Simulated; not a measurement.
# Ga17N18, r2SCAN: a self-consistent calculation at fixed positions

Program: an electronic-structure code (development build), plane waves with its own PAW datasets. The cell is a crystal's, with a point defect. It was generated, and needn't be a real material.

## Input

Lengths are in Å, energies in eV and positions fractional. Keys for the starting density, mixing and convergence are left out.

```yaml
crystal:
  lattice:
    - [9.61574467, 0.0, 0.0]
    - [-4.80787233, 8.32747916, 0.0]
    - [0.0, 0.0, 5.17647588]
  atoms:
    - { symbol: Ga, position: [0.111111111, 0.222222222, 0.0] }
    - { symbol: Ga, position: [0.111111111, 0.555555556, 0.0] }
    - { symbol: Ga, position: [0.444444444, 0.888888889, 0.0] }
    - { symbol: Ga, position: [0.444444444, 0.222222222, 0.0] }
    - { symbol: Ga, position: [0.444444444, 0.555555556, 0.0] }
    - { symbol: Ga, position: [0.777777778, 0.888888889, 0.0] }
    - { symbol: Ga, position: [0.777777778, 0.222222222, 0.0] }
    - { symbol: Ga, position: [0.777777778, 0.555555556, 0.0] }
    - { symbol: Ga, position: [0.222222222, 0.777777778, 0.5] }
    - { symbol: Ga, position: [0.222222222, 0.111111111, 0.5] }
    - { symbol: Ga, position: [0.222222222, 0.444444444, 0.5] }
    - { symbol: Ga, position: [0.555555556, 0.777777778, 0.5] }
    - { symbol: Ga, position: [0.555555556, 0.111111111, 0.5] }
    - { symbol: Ga, position: [0.555555556, 0.444444444, 0.5] }
    - { symbol: Ga, position: [0.888888889, 0.777777778, 0.5] }
    - { symbol: Ga, position: [0.888888889, 0.111111111, 0.5] }
    - { symbol: Ga, position: [0.888888889, 0.444444444, 0.5] }
    - { symbol: "N", position: [0.111111111, 0.888888889, 0.379], spin: 0.25 }
    - { symbol: "N", position: [0.111111111, 0.222222222, 0.379] }
    - { symbol: "N", position: [0.111111111, 0.555555556, 0.379] }
    - { symbol: "N", position: [0.444444444, 0.888888889, 0.379] }
    - { symbol: "N", position: [0.444444444, 0.222222222, 0.379] }
    - { symbol: "N", position: [0.444444444, 0.555555556, 0.379] }
    - { symbol: "N", position: [0.777777778, 0.888888889, 0.379] }
    - { symbol: "N", position: [0.777777778, 0.222222222, 0.379] }
    - { symbol: "N", position: [0.777777778, 0.555555556, 0.379] }
    - { symbol: "N", position: [0.222222222, 0.777777778, 0.879], spin: 0.25 }
    - { symbol: "N", position: [0.222222222, 0.111111111, 0.879], spin: 0.25 }
    - { symbol: "N", position: [0.222222222, 0.444444444, 0.879] }
    - { symbol: "N", position: [0.555555556, 0.777777778, 0.879] }
    - { symbol: "N", position: [0.555555556, 0.111111111, 0.879] }
    - { symbol: "N", position: [0.555555556, 0.444444444, 0.879] }
    - { symbol: "N", position: [0.888888889, 0.777777778, 0.879], spin: 0.25 }
    - { symbol: "N", position: [0.888888889, 0.111111111, 0.879] }
    - { symbol: "N", position: [0.888888889, 0.444444444, 0.879] }
kpoints:
  mp_grid: { grid: [2, 2, 4], shift: [0.0, 0.0, 0.5] }
magnetization:
  spin_polarized: true
scf:
  occupations: { method: fermi_dirac }
hamiltonian:
  pseudopotentials: { kind: paw }
  xc: r2scan
basis:
  ecutwfc: 500
total_charge: -2
```

## Result

- Free energy: -71357.5938 eV per cell, -2038.7884 eV per atom (its zero depends on the PAW datasets)
- Energy extrapolated to zero smearing: -71357.5447 eV per cell
- Valence electrons: 313
- k-points at the start of the run: 4
- Spin: collinear

Electrons near each atom are the smooth valence density's integral over a sphere (radii in Å: Ga 1.40, N 1.02). The spheres may overlap, only waves up to 11 Å⁻¹ are summed, and the values aren't ionic charges. The spin moments are the program's own, from other spheres that don't overlap.

| Atom | Electrons | Spin moment, μB |
|---|---|---|
| Ga 1 | 12.97 | 0.00 |
| Ga 2 | 12.96 | 0.00 |
| Ga 3 | 12.96 | 0.00 |
| Ga 4 | 12.97 | 0.00 |
| Ga 5 | 12.94 | 0.00 |
| Ga 6 | 12.97 | 0.00 |
| Ga 7 | 12.97 | 0.00 |
| Ga 8 | 12.97 | 0.00 |
| Ga 9 | 12.95 | 0.00 |
| Ga 10 | 12.95 | 0.00 |
| Ga 11 | 12.97 | 0.00 |
| Ga 12 | 12.97 | 0.00 |
| Ga 13 | 12.97 | 0.00 |
| Ga 14 | 12.97 | 0.00 |
| Ga 15 | 12.95 | 0.00 |
| Ga 16 | 12.97 | 0.00 |
| Ga 17 | 12.97 | 0.00 |
| N 18 | 4.81 | 0.48 |
| N 19 | 5.05 | 0.00 |
| N 20 | 5.05 | 0.00 |
| N 21 | 5.05 | 0.00 |
| N 22 | 5.05 | 0.00 |
| N 23 | 5.05 | 0.00 |
| N 24 | 5.05 | 0.00 |
| N 25 | 5.05 | 0.00 |
| N 26 | 5.05 | 0.00 |
| N 27 | 4.88 | 0.10 |
| N 28 | 4.88 | 0.10 |
| N 29 | 5.05 | 0.01 |
| N 30 | 5.05 | 0.01 |
| N 31 | 5.05 | 0.00 |
| N 32 | 5.05 | 0.01 |
| N 33 | 4.88 | 0.10 |
| N 34 | 5.05 | 0.00 |
| N 35 | 5.05 | 0.00 |

Long-wave Fourier components of the smooth valence density, as its integral over the cell times exp(-iG·r), in electrons:

| h k l | d, Å | Re | Im |
|---|---|---|---|
| 0 1 0 | 8.328 | -9.16 | -7.64 |
| 1 0 0 | 8.328 | -9.16 | 7.64 |
| 1 -1 0 | 8.328 | -2.04 | 11.8 |
| 0 0 1 | 5.176 | -10.7 | 0.28 |
| 1 1 0 | 4.808 | -10.9 | 0.00 |
| 1 -2 0 | 4.808 | 5.43 | 9.40 |
| 2 -1 0 | 4.808 | 5.43 | 9.40 |
| 0 1 1 | 4.396 | -8.08 | -6.62 |
| 0 1 -1 | 4.396 | -7.87 | -6.70 |
| 1 0 1 | 4.396 | -7.87 | 6.70 |
| 1 0 -1 | 4.396 | -8.08 | 6.62 |
| 1 -1 1 | 4.396 | -1.69 | 10.3 |
| 1 -1 -1 | 4.396 | -1.86 | 10.2 |
| 0 2 0 | 4.164 | -2.00 | -10.1 |

This state isn't known to be the ground state.
